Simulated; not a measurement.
# Hf4Zn8, r2SCAN: a self-consistent calculation at fixed positions

Program: an electronic-structure code (development build), plane waves with its own PAW datasets. The cell is a slab in vacuum. It was generated, and needn't be a real material.

## Input

Lengths are in Å, energies in eV and positions fractional. Keys for the starting density, mixing and convergence are left out.

```yaml
crystal:
  lattice:
    - [5.382722, 0.0, 0.0]
    - [0.011841, -5.188419, 0.0]
    - [0.0, 0.0, 19.5825]
  atoms:
    - { symbol: Hf, position: [0.938255, 0.064653, 0.018532] }
    - { symbol: Hf, position: [0.440065, 0.532485, 0.211857] }
    - { symbol: Hf, position: [0.961837, 0.554771, 0.11847] }
    - { symbol: Hf, position: [0.474175, 0.021265, 0.307702] }
    - { symbol: Zn, position: [0.422444, 0.809679, 0.069373] }
    - { symbol: Zn, position: [0.940482, 0.280264, 0.259859] }
    - { symbol: Zn, position: [0.438911, 0.297672, 0.074202] }
    - { symbol: Zn, position: [0.942603, 0.800309, 0.260314] }
    - { symbol: Zn, position: [0.209121, 0.037638, 0.16049] }
    - { symbol: Zn, position: [0.700847, 0.511754, 0.351187] }
    - { symbol: Zn, position: [0.677809, 0.042826, 0.162258] }
    - { symbol: Zn, position: [0.206023, 0.525168, 0.356494] }
kpoints:
  mp_grid: { grid: [4, 4, 1], shift: [0.0, 0.0, 0.0] }
magnetization:
  spin_polarized: false
scf:
  occupations: { method: fermi_dirac }
  lower_state_search: "off"
hamiltonian:
  pseudopotentials: { kind: paw }
  xc: r2scan
basis:
  ecutwfc: 500
```

## Result

- Free energy: -89532.8148 eV per cell, -7461.0679 eV per atom (its zero depends on the PAW datasets)
- Energy extrapolated to zero smearing: -89532.6071 eV per cell
- Valence electrons: 200
- k-points at the start of the run: 10
- Spin: not polarised

Electrons near each atom are the smooth valence density's integral over a sphere (radii in Å: Hf 1.40, Zn 1.40). The spheres may overlap, only waves up to 11 Å⁻¹ are summed, and the values aren't ionic charges.

| Atom | Electrons |
|---|---|
| Hf 1 | 23.68 |
| Hf 2 | 23.86 |
| Hf 3 | 23.79 |
| Hf 4 | 23.73 |
| Zn 5 | 11.34 |
| Zn 6 | 11.41 |
| Zn 7 | 11.37 |
| Zn 8 | 11.38 |
| Zn 9 | 11.49 |
| Zn 10 | 11.23 |
| Zn 11 | 11.45 |
| Zn 12 | 11.09 |

Long-wave Fourier components of the smooth valence density, as its integral over the cell times exp(-iG·r), in electrons:

| h k l | d, Å | Re | Im |
|---|---|---|---|
| 0 0 1 | 19.582 | 59.4 | -143 |
| 0 0 2 | 9.791 | -39.2 | -39.3 |
| 0 0 3 | 6.527 | 20.2 | -8.38 |
| 1 0 0 | 5.383 | -2.23 | -0.25 |
| 1 0 1 | 5.190 | 16.3 | 17.0 |
| 1 0 -1 | 5.190 | 23.2 | -11.4 |
| 0 1 0 | 5.188 | 0.95 | -3.03 |
| 0 1 1 | 5.015 | 17.9 | 4.73 |
| 0 1 -1 | 5.015 | 13.2 | -15.3 |
| 0 0 4 | 4.896 | -1.80 | -36.7 |
| 1 0 2 | 4.717 | 23.1 | -7.29 |
| 1 0 -2 | 4.717 | 28.2 | 17.0 |
| 0 1 2 | 4.585 | 17.7 | -5.22 |
| 0 1 -2 | 4.585 | 14.3 | -8.76 |

This state isn't known to be the ground state.
